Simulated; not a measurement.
# Au2Sc2Ge4, r2SCAN: a self-consistent calculation at fixed positions

Program: an electronic-structure code (development build), plane waves with its own PAW datasets. The cell is a known structure type with other elements put in, at an estimated volume. It was generated, and needn't be a real material.

## Input

Lengths are in Å, energies in eV and positions fractional. Keys for the starting density, mixing and convergence are left out.

```yaml
crystal:
  lattice:
    - [1.819003, 3.150604, 0.0]
    - [-1.819003, 3.150604, 0.0]
    - [0.0, 0.0, 13.868587]
  atoms:
    - { symbol: Au, position: [0.3333, 0.3334, 0.25] }
    - { symbol: Au, position: [0.6666, 0.6667, 0.75] }
    - { symbol: Sc, position: [0.0, 0.0, 0.0] }
    - { symbol: Sc, position: [0.0, 0.0, 0.5] }
    - { symbol: Ge, position: [0.3333, 0.3334, 0.0808] }
    - { symbol: Ge, position: [0.6666, 0.6667, 0.5808] }
    - { symbol: Ge, position: [0.3333, 0.3334, 0.4192] }
    - { symbol: Ge, position: [0.6667, 0.6667, 0.9192] }
kpoints:
  mp_grid: { grid: [6, 6, 2], shift: [0.0, 0.0, 0.5] }
magnetization:
  spin_polarized: false
scf:
  occupations: { method: fermi_dirac }
  lower_state_search: "off"
hamiltonian:
  pseudopotentials: { kind: paw }
  xc: r2scan
basis:
  ecutwfc: 500
```

## Result

- Free energy: -47812.2644 eV per cell, -5976.5331 eV per atom (its zero depends on the PAW datasets)
- Energy extrapolated to zero smearing: -47812.1873 eV per cell
- Valence electrons: 116
- k-points at the start of the run: 36
- Spin: not polarised

Electrons near each atom are the smooth valence density's integral over a sphere (radii in Å: Au 1.40, Sc 1.40, Ge 1.40). The spheres may overlap, only waves up to 11 Å⁻¹ are summed, and the values aren't ionic charges.

| Atom | Electrons |
|---|---|
| Au 1 | 17.91 |
| Au 2 | 17.91 |
| Sc 3 | 10.47 |
| Sc 4 | 10.47 |
| Ge 5 | 13.43 |
| Ge 6 | 13.43 |
| Ge 7 | 13.43 |
| Ge 8 | 13.43 |

Long-wave Fourier components of the smooth valence density, as its integral over the cell times exp(-iG·r), in electrons:

| h k l | d, Å | Re | Im |
|---|---|---|---|
| 0 0 2 | 6.934 | 12.1 | 0.00 |
| 0 0 4 | 3.467 | 22.5 | 0.00 |
| 0 1 0 | 3.151 | -18.9 | 0.01 |
| 1 0 0 | 3.151 | -18.9 | -0.01 |
| 1 1 0 | 3.151 | -18.9 | 0.00 |
| 0 1 1 | 3.072 | -37.2 | 0.01 |
| 0 1 -1 | 3.072 | 37.2 | -0.01 |
| 1 0 1 | 3.072 | -37.2 | -0.01 |
| 1 0 -1 | 3.072 | 37.2 | 0.01 |
| 1 1 1 | 3.072 | 37.2 | 0.00 |
| 1 1 -1 | 3.072 | -37.2 | 0.01 |
| 0 1 2 | 2.868 | 13.5 | 0.00 |
| 0 1 -2 | 2.868 | 13.5 | 0.00 |
| 1 0 2 | 2.868 | 13.5 | 0.01 |

This state isn't known to be the ground state.
